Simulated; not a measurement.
# Zr2Cr4, HSE06: a self-consistent calculation at fixed positions

Program: an electronic-structure code (development build), plane waves with its own PAW datasets. The cell is strained, with displaced atoms. It was generated, and needn't be a real material.

## Input

Lengths are in Å, energies in eV and positions fractional. Keys for the starting density, mixing and convergence are left out.

```yaml
crystal:
  lattice:
    - [-0.001893, 3.496824, 3.5023]
    - [3.502977, -0.005617, 3.506023]
    - [3.499644, 3.497214, -0.002284]
  atoms:
    - { symbol: Zr, position: [0.004719, 0.960788, 0.026265] }
    - { symbol: Zr, position: [0.171447, 0.256403, 0.299653] }
    - { symbol: Cr, position: [0.637579, 0.652745, 0.628766] }
    - { symbol: Cr, position: [0.124988, 0.627525, 0.60774] }
    - { symbol: Cr, position: [0.669484, 0.561416, 0.180138] }
    - { symbol: Cr, position: [0.631888, 0.112738, 0.557377] }
kpoints:
  mp_grid: { grid: [3, 3, 3], shift: [0, 0, 0] }
magnetization:
  spin_polarized: false
scf:
  occupations: { method: fermi_dirac }
hamiltonian:
  pseudopotentials: { kind: paw }
  xc: hse06
basis:
  ecutwfc: 420
```

## Result

The hybrid ran on the mesh above. Its free energy and density were then corrected to a 5×5×5 mesh, by adding the change that a PBE run showed between the two meshes.

- Free energy: -21871.8095 eV per cell, -3645.3016 eV per atom (its zero depends on the PAW datasets)
- Valence electrons: 80
- k-points at the start of the run: 14
- Spin: not polarised

Electrons near each atom are the smooth valence density's integral over a sphere (radii in Å: Zr 1.40, Cr 1.40). The spheres may overlap, only waves up to 11 Å⁻¹ are summed, and the values aren't ionic charges.

| Atom | Electrons |
|---|---|
| Zr 1 | 10.32 |
| Zr 2 | 10.45 |
| Cr 3 | 14.17 |
| Cr 4 | 13.97 |
| Cr 5 | 14.26 |
| Cr 6 | 14.41 |

Long-wave Fourier components of the smooth valence density, as the integral over the cell of the density times exp(-iG·r), in electrons:

| h k l | d, Å | Re | Im |
|---|---|---|---|
| 0 1 0 | 4.049 | -8.61 | 8.03 |
| 0 0 1 | 4.044 | -16.7 | -0.10 |
| 1 0 0 | 4.043 | -0.50 | 11.3 |
| 1 1 1 | 4.040 | -3.56 | -11.3 |
| 1 1 0 | 3.505 | -1.04 | -1.17 |
| 0 1 1 | 3.502 | -6.28 | 1.95 |
| 1 0 1 | 3.500 | 7.79 | -3.87 |
| 0 1 -1 | 2.479 | 11.0 | -2.00 |
| 1 2 1 | 2.478 | 10.7 | 3.24 |
| 1 -1 0 | 2.478 | 6.54 | -2.42 |
| 1 0 -1 | 2.477 | 6.87 | 0.01 |
| 2 1 1 | 2.475 | 7.10 | 4.23 |
| 1 1 2 | 2.474 | 7.47 | 13.4 |
| 1 2 0 | 2.115 | 9.32 | 14.5 |

This state isn't known to be the ground state. Spin polarisation was switched off, and a magnetic state may lie much lower.
